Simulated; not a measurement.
# Pd2Cu2Se10Rb2, a composed functional: a self-consistent calculation at fixed positions

Program: an electronic-structure code (development build), plane waves with its own PAW datasets. The cell is strained, with displaced atoms. It was generated, and needn't be a real material.

## Input

Lengths are in Å, energies in eV and positions fractional. Keys for the starting density, mixing and convergence are left out.

```yaml
crystal:
  lattice:
    - [6.020626, -0.09016, 0.02273]
    - [-0.104781, 7.363746, -0.024634]
    - [-1.809698, -0.002209, 8.649563]
  atoms:
    - { symbol: Pd, position: [0.509721, 0.999425, 0.497229] }
    - { symbol: Pd, position: [0.502156, 0.512014, 0.491478] }
    - { symbol: Cu, position: [0.104749, 0.250225, 0.618091] }
    - { symbol: Cu, position: [0.892641, 0.752099, 0.389994] }
    - { symbol: Se, position: [0.720383, 0.253585, 0.629015] }
    - { symbol: Se, position: [0.270452, 0.75608, 0.356851] }
    - { symbol: Se, position: [0.712525, 0.256307, 0.896368] }
    - { symbol: Se, position: [0.288979, 0.741594, 0.105195] }
    - { symbol: Se, position: [0.041297, 0.749184, 0.662073] }
    - { symbol: Se, position: [0.952267, 0.233146, 0.352967] }
    - { symbol: Se, position: [0.308679, 0.987185, 0.717733] }
    - { symbol: Se, position: [0.685706, 0.495344, 0.293598] }
    - { symbol: Se, position: [0.690167, 0.006698, 0.291596] }
    - { symbol: Se, position: [0.315182, 0.511282, 0.713715] }
    - { symbol: Rb, position: [0.252286, 0.259273, 0.049254] }
    - { symbol: Rb, position: [0.737219, 0.747909, 0.940517] }
kpoints:
  mp_grid: { grid: [3, 3, 2], shift: [0.0, 0.0, 0.5] }
magnetization:
  spin_polarized: false
scf:
  occupations: { method: fermi_dirac }
  lower_state_search: "off"
hamiltonian:
  pseudopotentials: { kind: paw }
  xc: { exchange: r2scan, correlation: pbe }
basis:
  ecutwfc: 500
```

## Result

- Free energy: -88570.4544 eV per cell, -5535.6534 eV per atom (its zero depends on the PAW datasets)
- Energy extrapolated to zero smearing: -88570.4535 eV per cell
- Valence electrons: 252
- k-points at the start of the run: 9
- Spin: not polarised

Electrons near each atom are the smooth valence density's integral over a sphere (radii in Å: Pd 1.40, Cu 1.40, Se 1.40, Rb 1.40). The spheres may overlap, only waves up to 11 Å⁻¹ are summed, and the values aren't ionic charges.

| Atom | Electrons |
|---|---|
| Pd 1 | 17.58 |
| Pd 2 | 17.56 |
| Cu 3 | 18.83 |
| Cu 4 | 18.86 |
| Se 5 | 15.24 |
| Se 6 | 15.33 |
| Se 7 | 15.03 |
| Se 8 | 15.13 |
| Se 9 | 15.15 |
| Se 10 | 15.18 |
| Se 11 | 15.15 |
| Se 12 | 15.25 |
| Se 13 | 15.36 |
| Se 14 | 15.13 |
| Rb 15 | 7.49 |
| Rb 16 | 7.48 |

Long-wave Fourier components of the smooth valence density, as its integral over the cell times exp(-iG·r), in electrons:

| h k l | d, Å | Re | Im |
|---|---|---|---|
| 0 0 1 | 8.656 | -73.7 | 0.18 |
| 0 1 0 | 7.361 | 0.01 | 2.55 |
| 1 0 0 | 5.896 | -10.5 | 1.83 |
| 0 1 -1 | 5.626 | -32.8 | 0.97 |
| 0 1 1 | 5.590 | 28.4 | -1.48 |
| 1 0 -1 | 5.405 | -31.1 | -6.43 |
| 1 -1 0 | 4.670 | -26.6 | 2.18 |
| 1 1 0 | 4.536 | 31.5 | -0.44 |
| 1 0 1 | 4.472 | 24.6 | -2.38 |
| 1 -1 -1 | 4.406 | -14.6 | -0.24 |
| 0 0 2 | 4.328 | -9.65 | 5.38 |
| 1 1 -1 | 4.309 | 9.58 | 2.68 |
| 1 0 -2 | 3.881 | 36.4 | 7.41 |
| 1 -1 1 | 3.867 | 5.20 | -1.74 |

This state isn't known to be the ground state.
